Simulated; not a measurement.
# Rh3Pa, r2SCAN: a self-consistent calculation at fixed positions

Program: an electronic-structure code (development build), plane waves with its own PAW datasets. The cell is strained, with displaced atoms. It was generated, and needn't be a real material.

## Input

Lengths are in Å, energies in eV and positions fractional. Keys for the starting density, mixing and convergence are left out.

```yaml
crystal:
  lattice:
    - [4.11627, -0.030197, 0.004995]
    - [-0.030197, 4.039214, -0.044659]
    - [0.004995, -0.044659, 4.060397]
  atoms:
    - { symbol: Rh, position: [0.992572, 0.472048, 0.472855] }
    - { symbol: Rh, position: [0.568233, 0.035302, 0.454656] }
    - { symbol: Rh, position: [0.530222, 0.507318, 0.07588] }
    - { symbol: Pa, position: [0.010567, 0.985635, 0.002461] }
kpoints:
  mp_grid: { grid: [5, 5, 5], shift: [0.5, 0.0, 0.0] }
magnetization:
  spin_polarized: false
scf:
  occupations: { method: gaussian, width: 0.0442 }
  lower_state_search: "off"
hamiltonian:
  pseudopotentials: { kind: paw }
  xc: r2scan
basis:
  ecutwfc: 500
```

## Result

- Free energy: -32905.5279 eV per cell, -8226.3820 eV per atom (its zero depends on the PAW datasets)
- Energy extrapolated to zero smearing: -32905.5244 eV per cell
- Valence electrons: 64
- k-points at the start of the run: 63
- Spin: not polarised

Electrons near each atom are the smooth valence density's integral over a sphere (radii in Å: Rh 1.40, Pa 1.40). The spheres may overlap, only waves up to 11 Å⁻¹ are summed, and the values aren't ionic charges.

| Atom | Electrons |
|---|---|
| Rh 1 | 16.58 |
| Rh 2 | 16.63 |
| Rh 3 | 16.57 |
| Pa 4 | 9.94 |

Long-wave Fourier components of the smooth valence density, as its integral over the cell times exp(-iG·r), in electrons:

| h k l | d, Å | Re | Im |
|---|---|---|---|
| 1 0 0 | 4.116 | -4.48 | 8.14 |
| 0 0 1 | 4.060 | -6.63 | -12.1 |
| 0 1 0 | 4.038 | -6.04 | -3.90 |
| 1 -1 0 | 2.904 | -5.90 | 1.40 |
| 0 1 -1 | 2.895 | -3.83 | 1.29 |
| 1 0 1 | 2.893 | -3.72 | 2.31 |
| 1 0 -1 | 2.887 | -8.12 | -8.59 |
| 1 1 0 | 2.861 | -3.97 | 1.68 |
| 0 1 1 | 2.832 | -5.28 | 8.16 |
| 1 -1 1 | 2.382 | 26.5 | -4.39 |
| 1 1 -1 | 2.354 | 24.0 | -4.21 |
| 1 -1 -1 | 2.343 | 25.6 | -4.04 |
| 1 1 1 | 2.324 | 24.0 | -5.13 |
| 2 0 0 | 2.058 | 19.6 | -7.39 |

This state isn't known to be the ground state.
